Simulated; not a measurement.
# Ti2Fe4O10, PBE: a self-consistent calculation at fixed positions

Program: an electronic-structure code (development build), plane waves with its own PAW datasets. The cell matches entry 1011342 of the Crystallography Open Database, at 0.988 times its volume per atom.

## Input

Lengths are in Å, energies in eV and positions fractional. Keys for the starting density, mixing and convergence are left out.

```yaml
crystal:
  lattice:
    - [3.709516, 0.0, 0.0]
    - [1.854758, -4.874652, 0.0]
    - [0.0, 0.0, -9.888722]
  atoms:
    - { symbol: Ti, position: [0.19, 0.62, 0.75] }
    - { symbol: Ti, position: [0.81, 0.38, 0.25] }
    - { symbol: Fe, position: [0.135, 0.73, 0.44] }
    - { symbol: Fe, position: [0.865, 0.27, 0.94] }
    - { symbol: Fe, position: [0.865, 0.27, 0.56] }
    - { symbol: Fe, position: [0.135, 0.73, 0.06] }
    - { symbol: O, position: [0.73, 0.54, 0.75] }
    - { symbol: O, position: [0.27, 0.46, 0.25] }
    - { symbol: O, position: [0.045, 0.91, 0.89] }
    - { symbol: O, position: [0.955, 0.09, 0.39] }
    - { symbol: O, position: [0.955, 0.09, 0.11] }
    - { symbol: O, position: [0.045, 0.91, 0.61] }
    - { symbol: O, position: [0.31, 0.38, 0.905] }
    - { symbol: O, position: [0.69, 0.62, 0.405] }
    - { symbol: O, position: [0.69, 0.62, 0.095] }
    - { symbol: O, position: [0.31, 0.38, 0.595] }
kpoints:
  mp_grid: { grid: [5, 4, 2], shift: [0.0, 0.0, 0.0] }
magnetization:
  spin_polarized: false
scf:
  occupations: { method: fermi_dirac }
  lower_state_search: "off"
hamiltonian:
  pseudopotentials: { kind: paw }
  xc: pbe
basis:
  ecutwfc: 420
```

## Result

- Free energy: -28596.7845 eV per cell, -1787.2990 eV per atom (its zero depends on the PAW datasets)
- Energy extrapolated to zero smearing: -28596.5493 eV per cell
- Valence electrons: 148
- k-points at the start of the run: 22
- Spin: not polarised

Electrons near each atom are the smooth valence density's integral over a sphere (radii in Å: Ti 1.40, Fe 1.40, O 0.95). The spheres may overlap, only waves up to 11 Å⁻¹ are summed, and the values aren't ionic charges.

| Atom | Electrons |
|---|---|
| Ti 1 | 12.20 |
| Ti 2 | 12.20 |
| Fe 3 | 16.34 |
| Fe 4 | 16.34 |
| Fe 5 | 16.34 |
| Fe 6 | 16.34 |
| O 7 | 5.74 |
| O 8 | 5.74 |
| O 9 | 5.70 |
| O 10 | 5.70 |
| O 11 | 5.70 |
| O 12 | 5.70 |
| O 13 | 5.69 |
| O 14 | 5.69 |
| O 15 | 5.69 |
| O 16 | 5.69 |

Long-wave Fourier components of the smooth valence density, as its integral over the cell times exp(-iG·r), in electrons:

| h k l | d, Å | Re | Im |
|---|---|---|---|
| 0 0 2 | 4.944 | 22.2 | 0.00 |
| 0 1 0 | 4.875 | -28.5 | 0.00 |
| 0 1 1 | 4.372 | 5.32 | 0.00 |
| 0 1 -1 | 4.372 | -5.32 | 0.00 |
| 0 1 2 | 3.471 | 14.4 | 0.00 |
| 0 1 -2 | 3.471 | 14.4 | 0.00 |
| 1 0 0 | 3.467 | 48.1 | 0.00 |
| 1 1 0 | 3.467 | 48.1 | 0.00 |
| 1 0 1 | 3.272 | 4.92 | 0.00 |
| 1 0 -1 | 3.272 | -4.92 | 0.00 |
| 1 1 1 | 3.272 | -4.92 | 0.00 |
| 1 1 -1 | 3.272 | 4.92 | 0.00 |
| 1 0 2 | 2.839 | 18.0 | 0.00 |
| 1 0 -2 | 2.839 | 18.0 | 0.00 |

This state isn't known to be the ground state.
